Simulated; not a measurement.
# GeI2, revPBE: a self-consistent calculation at fixed positions

Program: an electronic-structure code (development build), plane waves with its own PAW datasets. The cell matches entry 1010319 of the Crystallography Open Database, at 1.008 times its volume per atom.

## Input

Lengths are in Å, energies in eV and positions fractional. Keys for the starting density, mixing and convergence are left out.

```yaml
crystal:
  lattice:
    - [4.14068606, 0.0, 0.0]
    - [-2.07034303, 3.58593439, 0.0]
    - [0.0, 0.0, 6.70730986]
  atoms:
    - { symbol: Ge, position: [0.0, 0.0, 0.0] }
    - { symbol: I, position: [0.3333, 0.6667, 0.25] }
    - { symbol: I, position: [0.3334, 0.6667, 0.75] }
kpoints:
  mp_grid: { grid: [5, 5, 3], shift: [0.0, 0.0, 0.0] }
magnetization:
  spin_polarized: false
scf:
  occupations: { method: fermi_dirac }
  lower_state_search: "off"
hamiltonian:
  pseudopotentials: { kind: paw }
  xc: revpbe
basis:
  ecutwfc: 420
```

## Result

- Free energy: -19337.6519 eV per cell, -6445.8840 eV per atom (its zero depends on the PAW datasets)
- Energy extrapolated to zero smearing: -19337.6512 eV per cell
- Valence electrons: 48
- k-points at the start of the run: 24
- Spin: not polarised

Electrons near each atom are the smooth valence density's integral over a sphere (radii in Å: Ge 1.40, I 1.40). The spheres may overlap, only waves up to 11 Å⁻¹ are summed, and the values aren't ionic charges.

| Atom | Electrons |
|---|---|
| Ge 1 | 12.59 |
| I 2 | 15.14 |
| I 3 | 15.14 |

Long-wave Fourier components of the smooth valence density, as the integral over the cell of the density times exp(-iG·r), in electrons:

| h k l | d, Å | Re | Im |
|---|---|---|---|
| 0 0 1 | 6.707 | 12.6 | 0.00 |
| 1 0 0 | 3.586 | -1.13 | -20.1 |
| 1 -1 0 | 3.586 | -1.13 | 20.1 |
| 0 1 0 | 3.586 | -1.12 | 20.1 |
| 0 0 2 | 3.354 | -12.0 | 0.00 |
| 1 0 1 | 3.162 | 9.86 | -0.06 |
| 1 0 -1 | 3.162 | 9.87 | -0.05 |
| 1 -1 1 | 3.162 | 9.86 | 0.06 |
| 1 -1 -1 | 3.162 | 9.87 | 0.05 |
| 0 1 1 | 3.162 | 9.86 | 0.05 |
| 0 1 -1 | 3.162 | 9.86 | 0.05 |
| 1 0 2 | 2.449 | 16.8 | 14.3 |
| 1 0 -2 | 2.449 | 16.8 | 14.3 |
| 1 -1 2 | 2.449 | 16.8 | -14.3 |

This state isn't known to be the ground state.
